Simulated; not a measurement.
# TaAl3, LDA with spin-orbit coupling: a self-consistent calculation at fixed positions

Program: an electronic-structure code (development build), plane waves with its own PAW datasets. The cell is strained, with displaced atoms. It was generated, and needn't be a real material.

## Input

Lengths are in Å, energies in eV and positions fractional. Keys for the starting density, mixing and convergence are left out.

```yaml
crystal:
  lattice:
    - [0.069326, 3.728564, -0.024148]
    - [3.764204, 0.069326, 0.006932]
    - [1.909058, 1.925789, -4.274062]
  atoms:
    - { symbol: Ta, position: [0.467477, 0.511272, 0.008629] }
    - { symbol: Al, position: [0.030014, 0.040351, 0.986059] }
    - { symbol: Al, position: [0.765062, 0.307147, 0.475817] }
    - { symbol: Al, position: [0.29192, 0.749399, 0.490599] }
kpoints:
  mp_grid: { grid: [5, 5, 4], shift: [0.0, 0.5, 0.5] }
magnetization:
  noncollinear: true
  spin_orbit: true
scf:
  occupations: { method: fermi_dirac, width: 0.0111 }
hamiltonian:
  pseudopotentials: { kind: paw_fr }
  xc: lda
basis:
  ecutwfc: 420
```

## Result

- Free energy: -11243.5681 eV per cell, -2810.8920 eV per atom (its zero depends on the PAW datasets)
- Energy extrapolated to zero smearing: -11243.5681 eV per cell
- Valence electrons: 22
- k-points at the start of the run: 50
- Spin: spinor wavefunctions, with every site's spin moment under 0.01 μB

Electrons near each atom are the smooth valence density's integral over a sphere (radii in Å: Ta 1.40, Al 1.40). The spheres may overlap, only waves up to 11 Å⁻¹ are summed, and the values aren't ionic charges.

| Atom | Electrons |
|---|---|
| Ta 1 | 11.53 |
| Al 2 | 2.58 |
| Al 3 | 2.52 |
| Al 4 | 2.50 |

Long-wave Fourier components of the smooth valence density, as its integral over the cell times exp(-iG·r), in electrons:

| h k l | d, Å | Re | Im |
|---|---|---|---|
| 0 0 1 | 4.265 | 7.75 | -0.70 |
| 0 1 0 | 3.447 | -7.23 | 0.37 |
| 0 1 1 | 3.437 | -6.54 | 0.80 |
| 1 0 1 | 3.431 | -6.51 | -1.31 |
| 1 0 0 | 3.399 | -6.80 | -1.74 |
| 1 1 1 | 2.698 | 5.44 | 0.53 |
| 1 -1 0 | 2.600 | 5.03 | 1.51 |
| 1 1 2 | 2.287 | 4.47 | 0.09 |
| 1 0 2 | 2.275 | -4.28 | -0.41 |
| 1 1 0 | 2.273 | 4.37 | 0.55 |
| 0 1 -1 | 2.273 | -4.22 | 0.04 |
| 0 1 2 | 2.264 | -4.17 | 0.75 |
| 1 0 -1 | 2.247 | -4.02 | -1.07 |
| 1 -1 1 | 2.232 | 4.04 | 0.90 |

This state isn't known to be the ground state.
